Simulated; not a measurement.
# NaSr7S8, r2SCAN: a self-consistent calculation at fixed positions

Program: an electronic-structure code (development build), plane waves with its own PAW datasets. The cell is a crystal's, with a point defect. It was generated, and needn't be a real material.

## Input

Lengths are in Å, energies in eV and positions fractional. Keys for the starting density, mixing and convergence are left out.

```yaml
crystal:
  lattice:
    - [0.0, 6.06510647, 6.06510647]
    - [6.06510647, 0.0, 6.06510647]
    - [6.06510647, 6.06510647, 0.0]
  atoms:
    - { symbol: Na, position: [0.0, 0.0, 0.0] }
    - { symbol: Sr, position: [0.0, 0.0, 0.5] }
    - { symbol: Sr, position: [0.0, 0.5, 0.0] }
    - { symbol: Sr, position: [0.0, 0.5, 0.5] }
    - { symbol: Sr, position: [0.5, 0.0, 0.0] }
    - { symbol: Sr, position: [0.5, 0.0, 0.5] }
    - { symbol: Sr, position: [0.5, 0.5, 0.0] }
    - { symbol: Sr, position: [0.5, 0.5, 0.5] }
    - { symbol: S, position: [0.25, 0.25, 0.25] }
    - { symbol: S, position: [0.252028919, 0.252028919, 0.747971081], spin: 0.1667 }
    - { symbol: S, position: [0.252028919, 0.747971081, 0.252028919], spin: 0.1667 }
    - { symbol: S, position: [0.252028919, 0.747971081, 0.747971081], spin: 0.1667 }
    - { symbol: S, position: [0.747971081, 0.252028919, 0.252028919], spin: 0.1667 }
    - { symbol: S, position: [0.747971081, 0.252028919, 0.747971081], spin: 0.1667 }
    - { symbol: S, position: [0.747971081, 0.747971081, 0.252028919], spin: 0.1667 }
    - { symbol: S, position: [0.75, 0.75, 0.75] }
kpoints:
  mp_grid: { grid: [3, 3, 3], shift: [0.0, 0.0, 0.0] }
magnetization:
  spin_polarized: true
scf:
  occupations: { method: fermi_dirac, width: 0.084 }
hamiltonian:
  pseudopotentials: { kind: paw }
  xc: r2scan
basis:
  ecutwfc: 500
```

## Result

- Free energy: -33656.3796 eV per cell, -2103.5237 eV per atom (its zero depends on the PAW datasets)
- Energy extrapolated to zero smearing: -33656.2893 eV per cell
- Valence electrons: 127
- k-points at the start of the run: 4
- Spin: collinear, with every site's spin moment under 0.01 μB

Electrons near each atom are the smooth valence density's integral over a sphere (radii in Å: Na 1.40, Sr 1.40, S 1.32). The spheres may overlap, only waves up to 11 Å⁻¹ are summed, and the values aren't ionic charges.

| Atom | Electrons |
|---|---|
| Na 1 | 8.18 |
| Sr 2 | 8.01 |
| Sr 3 | 8.01 |
| Sr 4 | 8.01 |
| Sr 5 | 8.01 |
| Sr 6 | 8.01 |
| Sr 7 | 8.01 |
| Sr 8 | 8.03 |
| S 9 | 5.37 |
| S 10 | 5.32 |
| S 11 | 5.32 |
| S 12 | 5.32 |
| S 13 | 5.32 |
| S 14 | 5.32 |
| S 15 | 5.32 |
| S 16 | 5.37 |

Long-wave Fourier components of the smooth valence density, as its integral over the cell times exp(-iG·r), in electrons:

| h k l | d, Å | Re | Im |
|---|---|---|---|
| 0 1 0 | 7.003 | -0.41 | 0.00 |
| 1 0 0 | 7.003 | -0.41 | 0.00 |
| 1 1 1 | 7.003 | -0.41 | 0.00 |
| 0 0 1 | 7.003 | -0.41 | 0.00 |
| 0 1 1 | 6.065 | 0.31 | 0.00 |
| 1 0 1 | 6.065 | 0.31 | 0.00 |
| 1 1 0 | 6.065 | 0.31 | 0.00 |
| 1 2 1 | 4.289 | 1.09 | 0.00 |
| 2 1 1 | 4.289 | 1.09 | 0.00 |
| 0 1 -1 | 4.289 | 1.09 | 0.00 |
| 1 0 -1 | 4.289 | 1.09 | 0.00 |
| 1 1 2 | 4.289 | 1.09 | 0.00 |
| 1 -1 0 | 4.289 | 1.09 | 0.00 |
| 0 1 2 | 3.657 | 1.57 | 0.00 |

This state isn't known to be the ground state.
